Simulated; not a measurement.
# Sr2Au4, PBE: a self-consistent calculation at fixed positions

Program: an electronic-structure code (development build), plane waves with its own PAW datasets. The cell is a known structure type with other elements put in, then strained and with its atoms displaced. It was generated, and needn't be a real material.

## Input

Lengths are in Å, energies in eV and positions fractional. Keys for the starting density, mixing and convergence are left out.

```yaml
crystal:
  lattice:
    - [-2.361982, 3.757646, 4.380034]
    - [4.452037, -0.01443, -0.142598]
    - [2.339756, 3.701371, -4.343229]
  atoms:
    - { symbol: Sr, position: [0.836861, 0.521749, 0.762139] }
    - { symbol: Sr, position: [0.169288, 0.479952, 0.296901] }
    - { symbol: Au, position: [0.204261, 0.121761, 0.876697] }
    - { symbol: Au, position: [0.6077, 0.156405, 0.267504] }
    - { symbol: Au, position: [0.836162, 0.834704, 0.075811] }
    - { symbol: Au, position: [0.371544, 0.845877, 0.697885] }
kpoints:
  mp_grid: { grid: [3, 5, 3], shift: [0.0, 0.5, 0.5] }
magnetization:
  spin_polarized: false
scf:
  occupations: { method: fermi_dirac }
  lower_state_search: "off"
hamiltonian:
  pseudopotentials: { kind: paw }
  xc: pbe
basis:
  ecutwfc: 420
```

## Result

- Free energy: -59688.4239 eV per cell, -9948.0706 eV per atom (its zero depends on the PAW datasets)
- Energy extrapolated to zero smearing: -59688.3945 eV per cell
- Valence electrons: 96
- k-points at the start of the run: 23
- Spin: not polarised

Electrons near each atom are the smooth valence density's integral over a sphere (radii in Å: Sr 1.40, Au 1.40). The spheres may overlap, only waves up to 11 Å⁻¹ are summed, and the values aren't ionic charges.

| Atom | Electrons |
|---|---|
| Sr 1 | 8.17 |
| Sr 2 | 8.13 |
| Au 3 | 18.07 |
| Au 4 | 17.83 |
| Au 5 | 18.05 |
| Au 6 | 17.90 |

Long-wave Fourier components of the smooth valence density, as the integral over the cell of the density times exp(-iG·r), in electrons:

| h k l | d, Å | Re | Im |
|---|---|---|---|
| 1 0 0 | 5.652 | -3.38 | -3.40 |
| 0 0 1 | 5.599 | 17.6 | 3.50 |
| 1 0 -1 | 4.284 | -10.5 | 4.06 |
| 1 -1 -1 | 4.049 | 18.8 | -9.74 |
| 0 1 0 | 3.851 | 21.3 | 2.35 |
| 1 -1 0 | 3.829 | -5.60 | -9.00 |
| 0 1 1 | 3.809 | -0.36 | 5.01 |
| 1 0 1 | 3.729 | 35.7 | 6.66 |
| 2 -1 -1 | 2.940 | -9.79 | 4.31 |
| 1 -1 -2 | 2.916 | 23.8 | -1.59 |
| 2 0 0 | 2.826 | -16.8 | 4.15 |
| 0 0 2 | 2.800 | -20.5 | 0.73 |
| 1 1 0 | 2.782 | -12.0 | 0.22 |
| 0 1 -1 | 2.777 | 17.8 | -1.34 |

This state isn't known to be the ground state.
